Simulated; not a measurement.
# Ir6As6Ca3, PBE: a self-consistent calculation at fixed positions

Program: an electronic-structure code (development build), plane waves with its own PAW datasets. The cell is a known structure type with other elements put in, at an estimated volume. It was generated, and needn't be a real material.

## Input

Lengths are in Å, energies in eV and positions fractional. Keys for the starting density, mixing and convergence are left out.

```yaml
crystal:
  lattice:
    - [6.860633, 0.0, 0.0]
    - [-3.430317, 5.941485, 0.0]
    - [0.0, 0.0, 7.297597]
  atoms:
    - { symbol: Ir, position: [0.135, 0.0, 0.1667] }
    - { symbol: Ir, position: [0.0, 0.135, 0.83337] }
    - { symbol: Ir, position: [0.865, 0.865, 0.50003] }
    - { symbol: Ir, position: [0.5198, 0.0, 0.6667] }
    - { symbol: Ir, position: [0.0, 0.5198, 0.33337] }
    - { symbol: Ir, position: [0.4802, 0.4802, 3.0e-05] }
    - { symbol: As, position: [0.2279, 0.8875, 0.4581] }
    - { symbol: As, position: [0.1125, 0.3404, 0.12477] }
    - { symbol: As, position: [0.6596, 0.7721, 0.79143] }
    - { symbol: As, position: [0.8875, 0.2279, 0.5419] }
    - { symbol: As, position: [0.3404, 0.1125, 0.87523] }
    - { symbol: As, position: [0.7721, 0.6596, 0.20857] }
    - { symbol: Ca, position: [0.6034, 0.0, 0.1667] }
    - { symbol: Ca, position: [0.0, 0.6034, 0.83337] }
    - { symbol: Ca, position: [0.3966, 0.3966, 0.50003] }
kpoints:
  mp_grid: { grid: [3, 3, 3], shift: [0.0, 0.0, 0.0] }
magnetization:
  spin_polarized: false
scf:
  occupations: { method: fermi_dirac, width: 0.0554 }
  lower_state_search: "off"
hamiltonian:
  pseudopotentials: { kind: paw }
  xc: pbe
basis:
  ecutwfc: 420
```

## Result

- Free energy: -106207.4042 eV per cell, -7080.4936 eV per atom (its zero depends on the PAW datasets)
- Energy extrapolated to zero smearing: -106207.4003 eV per cell
- Valence electrons: 222
- k-points at the start of the run: 8
- Spin: not polarised

Electrons near each atom are the smooth valence density's integral over a sphere (radii in Å: Ir 1.40, As 1.40, Ca 1.40). The spheres may overlap, only waves up to 11 Å⁻¹ are summed, and the values aren't ionic charges.

| Atom | Electrons |
|---|---|
| Ir 1 | 16.15 |
| Ir 2 | 16.16 |
| Ir 3 | 16.15 |
| Ir 4 | 16.30 |
| Ir 5 | 16.30 |
| Ir 6 | 16.30 |
| As 7 | 14.68 |
| As 8 | 14.68 |
| As 9 | 14.68 |
| As 10 | 14.68 |
| As 11 | 14.68 |
| As 12 | 14.68 |
| Ca 13 | 8.40 |
| Ca 14 | 8.40 |
| Ca 15 | 8.40 |

Long-wave Fourier components of the smooth valence density, as its integral over the cell times exp(-iG·r), in electrons:

| h k l | d, Å | Re | Im |
|---|---|---|---|
| 1 0 0 | 5.941 | 24.4 | 0.00 |
| 0 1 0 | 5.941 | 24.4 | 0.00 |
| 1 -1 0 | 5.941 | 24.4 | 0.00 |
| 1 0 1 | 4.607 | -22.6 | -39.1 |
| 1 0 -1 | 4.607 | -6.44 | 11.1 |
| 1 -1 1 | 4.607 | 12.9 | 0.00 |
| 1 -1 -1 | 4.607 | 45.2 | 0.00 |
| 0 1 1 | 4.607 | -6.44 | 11.1 |
| 0 1 -1 | 4.607 | -22.6 | -39.1 |
| 2 -1 0 | 3.430 | -30.3 | 16.7 |
| 1 1 0 | 3.430 | -30.3 | -16.7 |
| 1 -2 0 | 3.430 | -30.3 | -16.7 |
| 0 1 2 | 3.109 | -14.2 | -24.6 |
| 0 1 -2 | 3.109 | 2.90 | -5.05 |

This state isn't known to be the ground state.
